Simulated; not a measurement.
# Pd4As4S4, RPBE with spin-orbit coupling: a self-consistent calculation at fixed positions

Program: an electronic-structure code (development build), plane waves with its own PAW datasets. The cell is strained, with displaced atoms. It was generated, and needn't be a real material.

## Input

Lengths are in Å, energies in eV and positions fractional. Keys for the starting density, mixing and convergence are left out.

```yaml
crystal:
  lattice:
    - [5.889329, -0.012985, -0.021347]
    - [-0.012985, 5.953884, 0.067819]
    - [-0.021347, 0.067819, 5.959437]
  atoms:
    - { symbol: Pd, position: [0.998153, 0.978838, 0.011247] }
    - { symbol: Pd, position: [0.490091, 0.001582, 0.541818] }
    - { symbol: Pd, position: [0.467128, 0.494649, 0.004883] }
    - { symbol: Pd, position: [0.988592, 0.437035, 0.458958] }
    - { symbol: As, position: [0.604086, 0.565577, 0.589682] }
    - { symbol: As, position: [0.906448, 0.409098, 0.083613] }
    - { symbol: As, position: [0.150856, 0.916588, 0.385457] }
    - { symbol: As, position: [0.37608, 0.083712, 0.888844] }
    - { symbol: S, position: [0.407173, 0.392788, 0.365567] }
    - { symbol: S, position: [0.117977, 0.639578, 0.881391] }
    - { symbol: S, position: [0.919163, 0.082804, 0.610625] }
    - { symbol: S, position: [0.615784, 0.89397, 0.103999] }
kpoints:
  mp_grid: { grid: [3, 3, 3], shift: [0.0, 0.5, 0.0] }
magnetization:
  noncollinear: true
  spin_orbit: true
scf:
  occupations: { method: gaussian, width: 0.0152 }
hamiltonian:
  pseudopotentials: { kind: paw_fr }
  xc: rpbe
basis:
  ecutwfc: 420
```

## Result

- Free energy: -51001.7020 eV per cell, -4250.1418 eV per atom (its zero depends on the PAW datasets)
- Energy extrapolated to zero smearing: -51001.7016 eV per cell
- Valence electrons: 156
- k-points at the start of the run: 14
- Spin: spinor wavefunctions, with every site's spin moment under 0.01 μB

Electrons near each atom are the smooth valence density's integral over a sphere (radii in Å: Pd 1.40, As 1.40, S 1.32). The spheres may overlap, only waves up to 11 Å⁻¹ are summed, and the values aren't ionic charges.

| Atom | Electrons |
|---|---|
| Pd 1 | 17.66 |
| Pd 2 | 17.60 |
| Pd 3 | 17.52 |
| Pd 4 | 17.49 |
| As 5 | 14.28 |
| As 6 | 14.25 |
| As 7 | 14.36 |
| As 8 | 14.43 |
| S 9 | 5.71 |
| S 10 | 5.59 |
| S 11 | 5.57 |
| S 12 | 5.46 |

Long-wave Fourier components of the smooth valence density, as its integral over the cell times exp(-iG·r), in electrons:

| h k l | d, Å | Re | Im |
|---|---|---|---|
| 0 0 1 | 5.958 | 1.89 | -1.51 |
| 0 1 0 | 5.953 | 1.84 | -5.29 |
| 1 0 0 | 5.889 | -0.73 | -7.91 |
| 0 1 1 | 4.260 | -0.88 | 1.82 |
| 1 0 -1 | 4.204 | 4.97 | 17.3 |
| 1 -1 0 | 4.196 | -0.54 | -15.9 |
| 1 1 0 | 4.178 | 2.67 | -23.1 |
| 1 0 1 | 4.174 | 3.84 | -21.9 |
| 0 1 -1 | 4.164 | -0.07 | -11.1 |
| 1 -1 -1 | 3.465 | 19.7 | -3.94 |
| 1 1 1 | 3.438 | 17.4 | 5.66 |
| 1 1 -1 | 3.403 | 21.1 | 18.9 |
| 1 -1 1 | 3.397 | 24.2 | 4.03 |
| 0 0 2 | 2.979 | 56.3 | -0.30 |

This state isn't known to be the ground state.
